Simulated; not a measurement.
# NiSc, HSE06: a self-consistent calculation at fixed positions

Program: an electronic-structure code (development build), plane waves with its own PAW datasets. The cell is strained, with displaced atoms. It was generated, and needn't be a real material.

## Input

Lengths are in Å, energies in eV and positions fractional. Keys for the starting density, mixing and convergence are left out.

```yaml
crystal:
  lattice:
    - [3.087966, 0.021551, -0.039906]
    - [0.021551, 3.098038, 0.032439]
    - [-0.039906, 0.032439, 3.207699]
  atoms:
    - { symbol: Ni, position: [0.039681, 0.077459, 0.929163], spin: 2.0 }
    - { symbol: Sc, position: [0.522714, 0.566323, 0.53292], spin: 0.0 }
kpoints:
  mp_grid: { grid: [4, 4, 3], shift: [0, 0, 0] }
magnetization:
  spin_polarized: true
scf:
  occupations: { method: fermi_dirac }
hamiltonian:
  pseudopotentials: { kind: paw }
  xc: hse06
basis:
  ecutwfc: 420
```

## Result

The hybrid ran on the mesh above. Its free energy and density were then corrected to a 6×6×6 mesh, by adding the change that a PBE run showed between the two meshes.

- Free energy: -7974.3947 eV per cell, -3987.1974 eV per atom (its zero depends on the PAW datasets)
- Valence electrons: 29
- k-points at the start of the run: 26
- Spin: collinear
- Total spin moment of the cell: about 0.1 μB

Electrons near each atom are the smooth valence density's integral over a sphere (radii in Å: Ni 1.38, Sc 1.40). The spheres may overlap, only waves up to 11 Å⁻¹ are summed, and the values aren't ionic charges. The spin moments are the program's own, from other spheres that don't overlap.

| Atom | Electrons | Spin moment, μB |
|---|---|---|
| Ni 1 | 17.85 | 0.07 |
| Sc 2 | 9.70 | 0.00 |

Long-wave Fourier components of the smooth valence density, as the integral over the cell of the density times exp(-iG·r), in electrons:

| h k l | d, Å | Re | Im |
|---|---|---|---|
| 0 0 1 | 3.206 | 6.25 | 7.50 |
| 0 1 0 | 3.097 | 6.42 | -3.91 |
| 1 0 0 | 3.087 | 7.12 | -2.52 |
| 1 0 -1 | 2.253 | 13.5 | -7.08 |
| 0 1 1 | 2.251 | 15.3 | -3.21 |
| 0 1 -1 | 2.205 | 11.2 | -10.1 |
| 1 1 0 | 2.202 | 12.3 | -10.0 |
| 1 0 1 | 2.196 | 15.4 | 0.65 |
| 1 -1 0 | 2.171 | 15.2 | 3.85 |
| 1 -1 -1 | 1.825 | 6.25 | -3.63 |
| 1 1 -1 | 1.818 | 0.31 | -7.63 |
| 1 1 1 | 1.812 | 6.61 | -0.30 |
| 1 -1 1 | 1.771 | 3.87 | 5.66 |
| 0 0 2 | 1.603 | 7.86 | 5.52 |

This state isn't known to be the ground state. The atoms' spin moments are those before the correction to the finer mesh.
